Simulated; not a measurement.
# Ru2Ti2, PBEsol: a self-consistent calculation at fixed positions

Program: an electronic-structure code (development build), plane waves with its own PAW datasets. The cell is disordered. It was generated, and needn't be a real material.

## Input

Lengths are in Å, energies in eV and positions fractional. Keys for the starting density, mixing and convergence are left out.

```yaml
crystal:
  lattice:
    - [3.979175, -0.905712, 0.738804]
    - [-0.601067, 3.592414, 0.254902]
    - [-0.533979, -0.255185, 4.520624]
  atoms:
    - { symbol: Ru, position: [0.112935, 0.125552, 0.687854] }
    - { symbol: Ru, position: [0.669587, 0.472548, 0.859973] }
    - { symbol: Ti, position: [0.681918, 0.764336, 0.357452] }
    - { symbol: Ti, position: [0.114979, 0.437818, 0.171627] }
kpoints:
  mp_grid: { grid: [5, 5, 4], shift: [0.5, 0.5, 0.5] }
magnetization:
  spin_polarized: false
scf:
  occupations: { method: gaussian, width: 0.0558 }
  lower_state_search: "off"
hamiltonian:
  pseudopotentials: { kind: paw }
  xc: pbesol
basis:
  ecutwfc: 420
```

## Result

- Free energy: -16578.4917 eV per cell, -4144.6229 eV per atom (its zero depends on the PAW datasets)
- Energy extrapolated to zero smearing: -16578.4882 eV per cell
- Valence electrons: 56
- k-points at the start of the run: 50
- Spin: not polarised

Electrons near each atom are the smooth valence density's integral over a sphere (radii in Å: Ru 1.40, Ti 1.40). The spheres may overlap, only waves up to 11 Å⁻¹ are summed, and the values aren't ionic charges.

| Atom | Electrons |
|---|---|
| Ru 1 | 15.42 |
| Ru 2 | 15.52 |
| Ti 3 | 11.34 |
| Ti 4 | 11.41 |

Long-wave Fourier components of the smooth valence density, as its integral over the cell times exp(-iG·r), in electrons:

| h k l | d, Å | Re | Im |
|---|---|---|---|
| 0 0 1 | 4.536 | 1.84 | 5.83 |
| 1 0 0 | 3.851 | 6.14 | 4.77 |
| 0 1 0 | 3.399 | -9.74 | -4.54 |
| 1 -1 0 | 3.189 | 16.8 | 1.89 |
| 1 0 1 | 3.084 | -1.15 | 2.16 |
| 0 1 1 | 2.810 | -1.43 | 0.14 |
| 1 0 -1 | 2.807 | -1.41 | 0.57 |
| 0 1 -1 | 2.638 | -20.3 | -7.81 |
| 1 -1 1 | 2.630 | 6.79 | 3.30 |
| 1 -1 -1 | 2.588 | -19.2 | -12.3 |
| 0 0 2 | 2.268 | -10.5 | 2.68 |
| 1 1 0 | 2.184 | -5.51 | -11.8 |
| 1 1 1 | 2.046 | 12.1 | 12.1 |
| 1 0 2 | 2.041 | -19.0 | -8.41 |

This state isn't known to be the ground state.
